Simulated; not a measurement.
# Tl4Se2, a composed functional: a self-consistent calculation at fixed positions

Program: an electronic-structure code (development build), plane waves with its own PAW datasets. The cell is disordered. It was generated, and needn't be a real material.

## Input

Lengths are in Å, energies in eV and positions fractional. Keys for the starting density, mixing and convergence are left out.

```yaml
crystal:
  lattice:
    - [6.073951, -0.171022, 0.320301]
    - [-0.192492, 5.483676, 0.350727]
    - [-0.025786, 0.272311, 5.521445]
  atoms:
    - { symbol: Tl, position: [0.456749, 0.715732, 0.19903] }
    - { symbol: Tl, position: [0.544687, 0.257439, 0.898331] }
    - { symbol: Tl, position: [0.946152, 0.53709, 0.14749] }
    - { symbol: Tl, position: [0.270084, 0.172255, 0.426559] }
    - { symbol: Se, position: [0.025638, 0.066296, 0.923663] }
    - { symbol: Se, position: [0.766794, 0.054971, 0.458095] }
kpoints:
  mp_grid: { grid: [3, 4, 4], shift: [0.5, 0.0, 0.5] }
magnetization:
  spin_polarized: false
scf:
  occupations: { method: fermi_dirac }
  lower_state_search: "off"
hamiltonian:
  pseudopotentials: { kind: paw }
  xc:
    exchange: { pbe: { weight: 1.0, kappa: 1.043, mu: 0.2721 } }
    correlation: { pbe: { weight: 1.0, beta: 0.0682 } }
basis:
  ecutwfc: 420
```

## Result

- Free energy: -57154.1224 eV per cell, -9525.6871 eV per atom (its zero depends on the PAW datasets)
- Energy extrapolated to zero smearing: -57154.0823 eV per cell
- Valence electrons: 84
- k-points at the start of the run: 24
- Spin: not polarised

Electrons near each atom are the smooth valence density's integral over a sphere (radii in Å: Tl 1.40, Se 1.40). The spheres may overlap, only waves up to 11 Å⁻¹ are summed, and the values aren't ionic charges.

| Atom | Electrons |
|---|---|
| Tl 1 | 11.25 |
| Tl 2 | 11.24 |
| Tl 3 | 11.25 |
| Tl 4 | 11.27 |
| Se 5 | 14.87 |
| Se 6 | 14.86 |

Long-wave Fourier components of the smooth valence density, as its integral over the cell times exp(-iG·r), in electrons:

| h k l | d, Å | Re | Im |
|---|---|---|---|
| 1 0 0 | 6.065 | 3.77 | 4.98 |
| 0 0 1 | 5.485 | 7.51 | -13.9 |
| 0 1 0 | 5.451 | 18.2 | -17.6 |
| 1 -1 0 | 4.193 | 6.68 | 5.86 |
| 1 0 1 | 4.181 | 5.32 | -0.86 |
| 0 1 1 | 4.113 | 1.82 | 12.5 |
| 1 0 -1 | 3.964 | 7.38 | -5.54 |
| 1 1 0 | 3.929 | 6.05 | 1.07 |
| 0 1 -1 | 3.660 | -22.5 | -5.15 |
| 1 -1 -1 | 3.418 | -6.59 | -18.3 |
| 1 1 1 | 3.390 | 1.84 | 0.45 |
| 1 -1 1 | 3.250 | 9.55 | -2.72 |
| 2 0 0 | 3.033 | 10.2 | 4.80 |
| 1 1 -1 | 3.029 | 14.2 | -19.4 |

This state isn't known to be the ground state.
